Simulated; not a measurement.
# IrPd3Si, PBE: a self-consistent calculation at fixed positions

Program: an electronic-structure code (development build), plane waves with its own PAW datasets. The cell is a known structure type with other elements put in, at an estimated volume. It was generated, and needn't be a real material.

## Input

Lengths are in Å, energies in eV and positions fractional. Keys for the starting density, mixing and convergence are left out.

```yaml
crystal:
  lattice:
    - [3.983159, 0.0, 0.0]
    - [0.0, 3.983159, 0.0]
    - [0.0, 0.0, 3.983159]
  atoms:
    - { symbol: Ir, position: [0.0, 0.0, 0.0] }
    - { symbol: Pd, position: [0.0, 0.5, 0.5] }
    - { symbol: Pd, position: [0.5, 0.0, 0.5] }
    - { symbol: Pd, position: [0.5, 0.5, 0.0] }
    - { symbol: Si, position: [0.5, 0.5, 0.5] }
kpoints:
  mp_grid: { grid: [5, 5, 5], shift: [0.5, 0.5, 0.5] }
magnetization:
  spin_polarized: false
scf:
  occupations: { method: fermi_dirac, width: 0.0123 }
  lower_state_search: "off"
hamiltonian:
  pseudopotentials: { kind: paw }
  xc: pbe
basis:
  ecutwfc: 420
```

## Result

- Free energy: -33482.2211 eV per cell, -6696.4442 eV per atom (its zero depends on the PAW datasets)
- Energy extrapolated to zero smearing: -33482.2209 eV per cell
- Valence electrons: 75
- k-points at the start of the run: 10
- Spin: not polarised

Electrons near each atom are the smooth valence density's integral over a sphere (radii in Å: Ir 1.40, Pd 1.40, Si 1.40). The spheres may overlap, only waves up to 11 Å⁻¹ are summed, and the values aren't ionic charges.

| Atom | Electrons |
|---|---|
| Ir 1 | 15.86 |
| Pd 2 | 18.19 |
| Pd 3 | 18.19 |
| Pd 4 | 18.19 |
| Si 5 | 8.03 |

Long-wave Fourier components of the smooth valence density, as its integral over the cell times exp(-iG·r), in electrons:

| h k l | d, Å | Re | Im |
|---|---|---|---|
| 0 0 1 | 3.983 | -3.43 | 0.00 |
| 0 1 0 | 3.983 | -3.43 | 0.00 |
| 1 0 0 | 3.983 | -3.43 | 0.00 |
| 0 1 1 | 2.817 | -0.81 | 0.00 |
| 0 1 -1 | 2.817 | -0.81 | 0.00 |
| 1 0 1 | 2.817 | -0.81 | 0.00 |
| 1 0 -1 | 2.817 | -0.81 | 0.00 |
| 1 1 0 | 2.817 | -0.81 | 0.00 |
| 1 -1 0 | 2.817 | -0.81 | 0.00 |
| 1 1 1 | 2.300 | 33.6 | 0.00 |
| 1 1 -1 | 2.300 | 33.6 | 0.00 |
| 1 -1 1 | 2.300 | 33.6 | 0.00 |
| 1 -1 -1 | 2.300 | 33.6 | 0.00 |
| 0 0 2 | 1.992 | 27.8 | 0.00 |

This state isn't known to be the ground state.
